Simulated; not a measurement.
# Cs2Zr2Cu2Se6, PBE: a self-consistent calculation at fixed positions

Program: an electronic-structure code (development build), plane waves with its own PAW datasets. The cell is strained, with displaced atoms. It was generated, and needn't be a real material.

## Input

Lengths are in Å, energies in eV and positions fractional. Keys for the starting density, mixing and convergence are left out.

```yaml
crystal:
  lattice:
    - [3.874413, 0.003952, 0.028454]
    - [1.929186, -7.851137, 0.208692]
    - [-0.074469, 0.2508, -10.067091]
  atoms:
    - { symbol: Cs, position: [0.726013, 0.497608, 0.746957] }
    - { symbol: Cs, position: [0.276527, 0.492072, 0.248971] }
    - { symbol: Zr, position: [0.992541, 0.001199, 0.008759] }
    - { symbol: Zr, position: [0.002815, 0.99122, 0.497759] }
    - { symbol: Cu, position: [0.449838, 0.067525, 0.755177] }
    - { symbol: Cu, position: [0.559888, 0.936942, 0.247943] }
    - { symbol: Se, position: [0.393554, 0.228615, 0.955343] }
    - { symbol: Se, position: [0.612678, 0.781561, 0.44625] }
    - { symbol: Se, position: [0.621668, 0.759364, 0.0514] }
    - { symbol: Se, position: [0.404406, 0.211071, 0.561791] }
    - { symbol: Se, position: [0.072904, 0.887799, 0.75971] }
    - { symbol: Se, position: [0.909725, 0.115092, 0.254271] }
kpoints:
  mp_grid: { grid: [5, 3, 2], shift: [0.5, 0.0, 0.5] }
magnetization:
  spin_polarized: false
scf:
  occupations: { method: fermi_dirac }
  lower_state_search: "off"
hamiltonian:
  pseudopotentials: { kind: paw }
  xc: pbe
basis:
  ecutwfc: 420
```

## Result

- Free energy: -65786.8982 eV per cell, -5482.2415 eV per atom (its zero depends on the PAW datasets)
- Energy extrapolated to zero smearing: -65786.8955 eV per cell
- Valence electrons: 176
- k-points at the start of the run: 15
- Spin: not polarised

Electrons near each atom are the smooth valence density's integral over a sphere (radii in Å: Cs 1.40, Zr 1.40, Cu 1.40, Se 1.40). The spheres may overlap, only waves up to 11 Å⁻¹ are summed, and the values aren't ionic charges.

| Atom | Electrons |
|---|---|
| Cs 1 | 6.71 |
| Cs 2 | 6.70 |
| Zr 3 | 10.01 |
| Zr 4 | 10.08 |
| Cu 5 | 18.90 |
| Cu 6 | 18.90 |
| Se 7 | 15.19 |
| Se 8 | 15.25 |
| Se 9 | 15.13 |
| Se 10 | 15.24 |
| Se 11 | 15.27 |
| Se 12 | 15.37 |

Long-wave Fourier components of the smooth valence density, as its integral over the cell times exp(-iG·r), in electrons:

| h k l | d, Å | Re | Im |
|---|---|---|---|
| 0 0 1 | 10.057 | 1.90 | -0.67 |
| 0 1 0 | 7.846 | 71.7 | -0.39 |
| 0 1 -1 | 6.341 | -15.7 | -0.32 |
| 0 1 1 | 6.042 | 11.4 | -0.43 |
| 0 0 2 | 5.029 | -12.1 | 0.04 |
| 0 1 -2 | 4.332 | -15.1 | -0.05 |
| 0 1 2 | 4.141 | -19.8 | 3.46 |
| 0 2 0 | 3.923 | 1.94 | -2.30 |
| 1 0 0 | 3.763 | -33.4 | 4.27 |
| 1 1 0 | 3.759 | -28.6 | 3.92 |
| 0 2 -1 | 3.718 | -5.83 | -0.51 |
| 0 2 1 | 3.595 | 2.49 | -1.42 |
| 1 1 -1 | 3.552 | 9.52 | 0.57 |
| 1 0 -1 | 3.528 | -24.1 | 0.10 |

This state isn't known to be the ground state.
